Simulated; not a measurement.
# Li2O3Pr, PBE +U: a self-consistent calculation at fixed positions

Program: an electronic-structure code (development build), plane waves with its own PAW datasets. The cell is strained, with displaced atoms. It was generated, and needn't be a real material.

## Input

Lengths are in Å, energies in eV and positions fractional. Keys for the starting density, mixing and convergence are left out.

```yaml
crystal:
  lattice:
    - [0.02247, 4.593599, 0.042267]
    - [4.839445, -2.272645, 0.03505]
    - [-0.041014, -0.033169, -3.531012]
  atoms:
    - { symbol: Li, position: [0.640679, 0.330644, 0.562118] }
    - { symbol: Li, position: [0.346271, 0.691096, 0.491982] }
    - { symbol: O, position: [0.469522, 0.988431, 0.016144] }
    - { symbol: O, position: [0.853874, 0.725205, 0.524804] }
    - { symbol: O, position: [0.140352, 0.309026, 0.540272] }
    - { symbol: Pr, position: [0.012125, 0.996186, 0.968341], spin: 2.0 }
kpoints:
  mp_grid: { grid: [4, 4, 5], shift: [0.5, 0.5, 0.5] }
magnetization:
  spin_polarized: true
scf:
  occupations: { method: fermi_dirac }
hamiltonian:
  pseudopotentials: { kind: paw }
  xc: pbe
  hubbard:
    projectors: all-electron-ortho-atomic
    sites:
      - { species: Pr, l: f, u_eff: 5.29 }
      - { species: O, l: p, u_eff: 0.0 }
    v: [{ species: [Pr, O], l: [f, p], v: 0.92, r_cut: 2.428 }]
basis:
  ecutwfc: 420
```

## Result

- Free energy: -9052.0296 eV per cell, -1508.6716 eV per atom (its zero depends on the PAW datasets)
- Energy extrapolated to zero smearing: -9052.0296 eV per cell
- Valence electrons: 37
- k-points at the start of the run: 40
- Spin: collinear
- Total spin moment of the cell: about 1.0 μB

Electrons near each atom are the smooth valence density's integral over a sphere (radii in Å: Li 1.40, O 0.95, Pr 1.40). The spheres may overlap, only waves up to 11 Å⁻¹ are summed, and the values aren't ionic charges. The spin moments are the program's own, from other spheres that don't overlap.

| Atom | Electrons | Spin moment, μB |
|---|---|---|
| Li 1 | 2.97 | 0.00 |
| Li 2 | 3.16 | 0.00 |
| O 3 | 5.65 | -0.04 |
| O 4 | 5.73 | -0.05 |
| O 5 | 5.66 | -0.05 |
| Pr 6 | 10.75 | 1.05 |

Long-wave Fourier components of the smooth valence density, as its integral over the cell times exp(-iG·r), in electrons:

| h k l | d, Å | Re | Im |
|---|---|---|---|
| 0 1 0 | 4.849 | 9.64 | 1.04 |
| 1 0 0 | 4.166 | 6.73 | -1.68 |
| 1 -1 0 | 4.136 | 6.85 | -0.81 |
| 0 0 1 | 3.530 | -2.12 | 3.57 |
| 0 1 -1 | 2.886 | 12.2 | 0.13 |
| 0 1 1 | 2.823 | 14.0 | -0.37 |
| 1 0 -1 | 2.729 | -2.34 | -3.24 |
| 1 -1 -1 | 2.694 | -3.21 | -3.59 |
| 1 -1 1 | 2.676 | -2.63 | 0.67 |
| 1 0 1 | 2.659 | -2.96 | 0.89 |
| 1 1 0 | 2.656 | -3.66 | -0.73 |
| 1 -2 0 | 2.632 | -3.72 | -1.94 |
| 0 2 0 | 2.425 | -0.95 | 2.43 |
| 2 -1 0 | 2.296 | 17.1 | 2.04 |

This state isn't known to be the ground state. An open f shell has many self-consistent states, and a run often ends in a higher one.
